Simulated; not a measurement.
# B3NaBa4N6, a composed functional: a self-consistent calculation at fixed positions

Program: an electronic-structure code (development build), plane waves with its own PAW datasets. The cell is strained, with displaced atoms. It was generated, and needn't be a real material.

## Input

Lengths are in Å, energies in eV and positions fractional. Keys for the starting density, mixing and convergence are left out.

```yaml
crystal:
  lattice:
    - [-3.893023, 4.007706, 4.108464]
    - [3.893718, -3.918656, 4.020109]
    - [3.86556, 3.891193, -4.019414]
  atoms:
    - { symbol: B, position: [0.994326, 0.498619, 0.500069] }
    - { symbol: B, position: [0.503094, 0.004119, 0.504839] }
    - { symbol: B, position: [0.491711, 0.496748, 0.993312] }
    - { symbol: Na, position: [0.001685, 0.008145, 0.001776] }
    - { symbol: Ba, position: [0.496882, 0.50165, 0.499045] }
    - { symbol: Ba, position: [0.490416, 0.992618, 0.995503] }
    - { symbol: Ba, position: [0.994682, 0.991572, 0.491857] }
    - { symbol: Ba, position: [0.999799, 0.501247, 0.996963] }
    - { symbol: "N", position: [0.997139, 0.332737, 0.334093] }
    - { symbol: "N", position: [0.326595, 0.000333, 0.331879] }
    - { symbol: "N", position: [0.001079, 0.672164, 0.674953] }
    - { symbol: "N", position: [0.66307, 0.989171, 0.661987] }
    - { symbol: "N", position: [0.32469, 0.332093, 0.997022] }
    - { symbol: "N", position: [0.661485, 0.665423, 0.991496] }
kpoints:
  mp_grid: { grid: [3, 3, 3], shift: [0.0, 0.5, 0.0] }
magnetization:
  spin_polarized: false
scf:
  occupations: { method: gaussian, width: 0.0224 }
  lower_state_search: "off"
hamiltonian:
  pseudopotentials: { kind: paw }
  xc: { exchange: r2scan, correlation: pbe }
basis:
  ecutwfc: 500
```

## Result

- Free energy: -28139.6727 eV per cell, -2009.9766 eV per atom (its zero depends on the PAW datasets)
- Energy extrapolated to zero smearing: -28139.6727 eV per cell
- Valence electrons: 88
- k-points at the start of the run: 14
- Spin: not polarised

Electrons near each atom are the smooth valence density's integral over a sphere (radii in Å: B 1.15, Na 1.40, Ba 1.40, N 1.02). The spheres may overlap, only waves up to 11 Å⁻¹ are summed, and the values aren't ionic charges.

| Atom | Electrons |
|---|---|
| B 1 | 4.64 |
| B 2 | 4.43 |
| B 3 | 4.18 |
| Na 4 | 8.31 |
| Ba 5 | 7.39 |
| Ba 6 | 7.38 |
| Ba 7 | 7.39 |
| Ba 8 | 7.38 |
| N 9 | 5.15 |
| N 10 | 5.07 |
| N 11 | 5.13 |
| N 12 | 5.14 |
| N 13 | 5.08 |
| N 14 | 5.06 |

Long-wave Fourier components of the smooth valence density, as the integral over the cell of the density times exp(-iG·r), in electrons:

| h k l | d, Å | Re | Im |
|---|---|---|---|
| 1 0 0 | 5.728 | 5.98 | -0.70 |
| 0 1 0 | 5.613 | 5.89 | 0.64 |
| 1 0 -1 | 5.611 | 6.11 | -0.27 |
| 0 1 -1 | 5.602 | 6.14 | 0.13 |
| 1 -1 0 | 5.554 | 6.18 | 0.47 |
| 0 0 1 | 5.515 | 5.85 | 0.39 |
| 1 1 -1 | 4.064 | 4.44 | -0.26 |
| 1 -1 1 | 3.949 | 4.56 | 0.11 |
| 1 -1 -1 | 3.880 | 4.71 | 0.43 |
| 2 0 -1 | 3.304 | -6.33 | -0.49 |
| 1 1 0 | 3.296 | -6.25 | -0.77 |
| 2 -1 0 | 3.261 | -6.38 | -0.44 |
| 0 2 -1 | 3.256 | -5.75 | -0.70 |
| 1 1 -2 | 3.247 | -6.25 | -0.67 |

This state isn't known to be the ground state.
